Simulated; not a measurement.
# ClLuO4Bi2, LDA: a self-consistent calculation at fixed positions

Program: an electronic-structure code (development build), plane waves with its own PAW datasets. The cell is a known structure type with other elements put in, at an estimated volume, with no exact symmetry. It was generated, and needn't be a real material.

## Input

Lengths are in Å, energies in eV and positions fractional. Keys for the starting density, mixing and convergence are left out.

```yaml
crystal:
  lattice:
    - [3.90316144, 0.00722913, 0.00059847]
    - [0.00722913, 3.90883071, -0.0032845]
    - [0.00138598, -0.00760823, 9.03826978]
  atoms:
    - { symbol: Cl, position: [0.005514, 0.037504, 0.511679] }
    - { symbol: Lu, position: [0.018057, 0.970133, 0.002478] }
    - { symbol: O, position: [0.52088, 0.048937, 0.850186] }
    - { symbol: O, position: [0.035259, 0.49399, 0.862531] }
    - { symbol: O, position: [0.554743, 0.937623, 0.164784] }
    - { symbol: O, position: [0.009402, 0.526812, 0.171266] }
    - { symbol: Bi, position: [0.52354, 0.425105, 0.731653] }
    - { symbol: Bi, position: [0.479362, 0.616667, 0.283853] }
kpoints:
  mp_grid: { grid: [5, 5, 2], shift: [0.0, 0.5, 0.0] }
magnetization:
  spin_polarized: false
scf:
  occupations: { method: fermi_dirac, width: 0.0122 }
hamiltonian:
  pseudopotentials: { kind: paw }
  xc: lda
basis:
  ecutwfc: 420
```

## Result

- Free energy: -41931.9887 eV per cell, -5241.4986 eV per atom (its zero depends on the PAW datasets)
- Energy extrapolated to zero smearing: -41931.9887 eV per cell
- Valence electrons: 86
- k-points at the start of the run: 26
- Spin: not polarised

Electrons near each atom are the smooth valence density's integral over a sphere (radii in Å: Cl 1.28, Lu 1.40, O 0.95, Bi 1.40). The spheres may overlap, only waves up to 11 Å⁻¹ are summed, and the values aren't ionic charges.

| Atom | Electrons |
|---|---|
| Cl 1 | 6.14 |
| Lu 2 | 22.87 |
| O 3 | 5.82 |
| O 4 | 5.65 |
| O 5 | 5.98 |
| O 6 | 5.66 |
| Bi 7 | 13.13 |
| Bi 8 | 13.64 |

Long-wave Fourier components of the smooth valence density, as its integral over the cell times exp(-iG·r), in electrons:

| h k l | d, Å | Re | Im |
|---|---|---|---|
| 0 0 1 | 9.038 | 25.6 | -0.71 |
| 0 0 2 | 4.519 | -2.57 | 1.81 |
| 0 1 0 | 3.909 | 7.00 | 5.74 |
| 1 0 0 | 3.903 | 4.91 | -1.22 |
| 0 1 -1 | 3.590 | 2.52 | 5.02 |
| 0 1 1 | 3.586 | 30.3 | 3.08 |
| 1 0 1 | 3.584 | 16.6 | -2.24 |
| 1 0 -1 | 3.583 | 18.7 | -0.78 |
| 0 0 3 | 3.013 | 4.00 | 2.86 |
| 0 1 -2 | 2.959 | 31.1 | 2.46 |
| 1 0 2 | 2.954 | 37.1 | -5.29 |
| 0 1 2 | 2.954 | 32.5 | -1.89 |
| 1 0 -2 | 2.953 | 32.8 | -0.47 |
| 1 1 0 | 2.767 | 15.5 | 1.98 |

This state isn't known to be the ground state.
